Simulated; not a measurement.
# Pb4Rb4O4, PBE: a self-consistent calculation at fixed positions

Program: an electronic-structure code (development build), plane waves with its own PAW datasets. The cell is a known structure type with other elements put in, then strained and with its atoms displaced. It was generated, and needn't be a real material.

## Input

Lengths are in Å, energies in eV and positions fractional. Keys for the starting density, mixing and convergence are left out.

```yaml
crystal:
  lattice:
    - [-0.080051, -0.062518, 6.146694]
    - [5.093883, -5.207906, 3.058956]
    - [5.140967, 5.174939, -3.190368]
  atoms:
    - { symbol: Pb, position: [0.188534, 0.977834, 0.274424] }
    - { symbol: Pb, position: [0.133531, 0.740153, 0.99988] }
    - { symbol: Pb, position: [0.888118, 0.006997, 0.751821] }
    - { symbol: Pb, position: [0.863736, 0.29209, 0.030481] }
    - { symbol: Rb, position: [0.158695, 0.324411, 0.668672] }
    - { symbol: Rb, position: [0.525206, 0.288416, 0.310411] }
    - { symbol: Rb, position: [0.830613, 0.708806, 0.335687] }
    - { symbol: Rb, position: [0.481727, 0.698427, 0.689812] }
    - { symbol: O, position: [0.985557, 0.284093, 0.276151] }
    - { symbol: O, position: [0.300662, 0.717652, 0.266523] }
    - { symbol: O, position: [0.003686, 0.708554, 0.719402] }
    - { symbol: O, position: [0.69621, 0.270042, 0.747685] }
kpoints:
  mp_grid: { grid: [4, 3, 3], shift: [0.0, 0.5, 0.5] }
magnetization:
  spin_polarized: false
scf:
  occupations: { method: cold, width: 0.0406 }
  lower_state_search: "off"
hamiltonian:
  pseudopotentials: { kind: paw }
  xc: pbe
basis:
  ecutwfc: 420
```

## Result

- Free energy: -62952.8949 eV per cell, -5246.0746 eV per atom (its zero depends on the PAW datasets)
- Energy extrapolated to zero smearing: -62952.8949 eV per cell
- Valence electrons: 116
- k-points at the start of the run: 19
- Spin: not polarised

Electrons near each atom are the smooth valence density's integral over a sphere (radii in Å: Pb 1.40, Rb 1.40, O 0.95). The spheres may overlap, only waves up to 11 Å⁻¹ are summed, and the values aren't ionic charges.

| Atom | Electrons |
|---|---|
| Pb 1 | 12.51 |
| Pb 2 | 12.56 |
| Pb 3 | 12.41 |
| Pb 4 | 12.71 |
| Rb 5 | 7.48 |
| Rb 6 | 7.47 |
| Rb 7 | 7.49 |
| Rb 8 | 7.47 |
| O 9 | 5.83 |
| O 10 | 5.85 |
| O 11 | 5.68 |
| O 12 | 5.73 |

Long-wave Fourier components of the smooth valence density, as its integral over the cell times exp(-iG·r), in electrons:

| h k l | d, Å | Re | Im |
|---|---|---|---|
| 0 1 0 | 7.290 | 6.33 | 1.89 |
| 0 0 1 | 7.241 | 6.70 | -2.02 |
| 1 0 -1 | 5.329 | 27.8 | -1.61 |
| 1 1 -1 | 5.327 | 34.7 | -1.71 |
| 1 0 0 | 5.233 | 28.5 | -2.20 |
| 1 1 0 | 5.208 | 29.3 | -2.69 |
| 0 1 -1 | 5.159 | 0.17 | 0.16 |
| 0 1 1 | 5.116 | -1.69 | -1.35 |
| 1 1 -2 | 3.733 | -1.69 | 0.00 |
| 1 0 -2 | 3.725 | 2.96 | 3.12 |
| 1 -1 -1 | 3.706 | -1.75 | -6.35 |
| 1 2 -1 | 3.704 | -4.44 | -1.83 |
| 1 -1 0 | 3.681 | -10.1 | -3.39 |
| 1 2 0 | 3.655 | -1.81 | 0.50 |

This state isn't known to be the ground state.
